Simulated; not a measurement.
# Ir2P, r2SCAN: a self-consistent calculation at fixed positions

Program: an electronic-structure code (development build), plane waves with its own PAW datasets. The cell matches entry 9009054 of the Crystallography Open Database, at 1.021 times its volume per atom.

## Input

Lengths are in Å, energies in eV and positions fractional. Keys for the starting density, mixing and convergence are left out.

```yaml
crystal:
  lattice:
    - [0.0, 2.78637232, 2.78637232]
    - [2.78637232, 0.0, 2.78637232]
    - [2.78637232, 2.78637232, 0.0]
  atoms:
    - { symbol: Ir, position: [0.25, 0.25, 0.25] }
    - { symbol: Ir, position: [0.75, 0.75, 0.75] }
    - { symbol: P, position: [0.0, 0.0, 0.0] }
kpoints:
  mp_grid: { grid: [6, 6, 6], shift: [0.0, 0.0, 0.0] }
magnetization:
  spin_polarized: false
scf:
  occupations: { method: fermi_dirac }
  lower_state_search: "off"
hamiltonian:
  pseudopotentials: { kind: paw }
  xc: r2scan
basis:
  ecutwfc: 500
```

## Result

- Free energy: -24658.0261 eV per cell, -8219.3420 eV per atom (its zero depends on the PAW datasets)
- Energy extrapolated to zero smearing: -24658.0080 eV per cell
- Valence electrons: 39
- k-points at the start of the run: 16
- Spin: not polarised

Electrons near each atom are the smooth valence density's integral over a sphere (radii in Å: Ir 1.40, P 1.39). The spheres may overlap, only waves up to 11 Å⁻¹ are summed, and the values aren't ionic charges.

| Atom | Electrons |
|---|---|
| Ir 1 | 16.33 |
| Ir 2 | 16.33 |
| P 3 | 5.66 |

Long-wave Fourier components of the smooth valence density, as its integral over the cell times exp(-iG·r), in electrons:

| h k l | d, Å | Re | Im |
|---|---|---|---|
| 0 0 1 | 3.217 | 1.97 | 0.00 |
| 0 1 0 | 3.217 | 1.97 | 0.00 |
| 1 0 0 | 3.217 | 1.97 | 0.00 |
| 1 1 1 | 3.217 | 1.97 | 0.00 |
| 0 1 1 | 2.786 | -17.0 | 0.00 |
| 1 0 1 | 2.786 | -17.0 | 0.00 |
| 1 1 0 | 2.786 | -17.0 | 0.00 |
| 0 1 -1 | 1.970 | 11.3 | 0.00 |
| 1 0 -1 | 1.970 | 11.3 | 0.00 |
| 1 1 2 | 1.970 | 11.3 | 0.00 |
| 1 -1 0 | 1.970 | 11.3 | 0.00 |
| 1 2 1 | 1.970 | 11.3 | 0.00 |
| 2 1 1 | 1.970 | 11.3 | 0.00 |
| 0 1 2 | 1.680 | -0.20 | 0.00 |

This state isn't known to be the ground state.
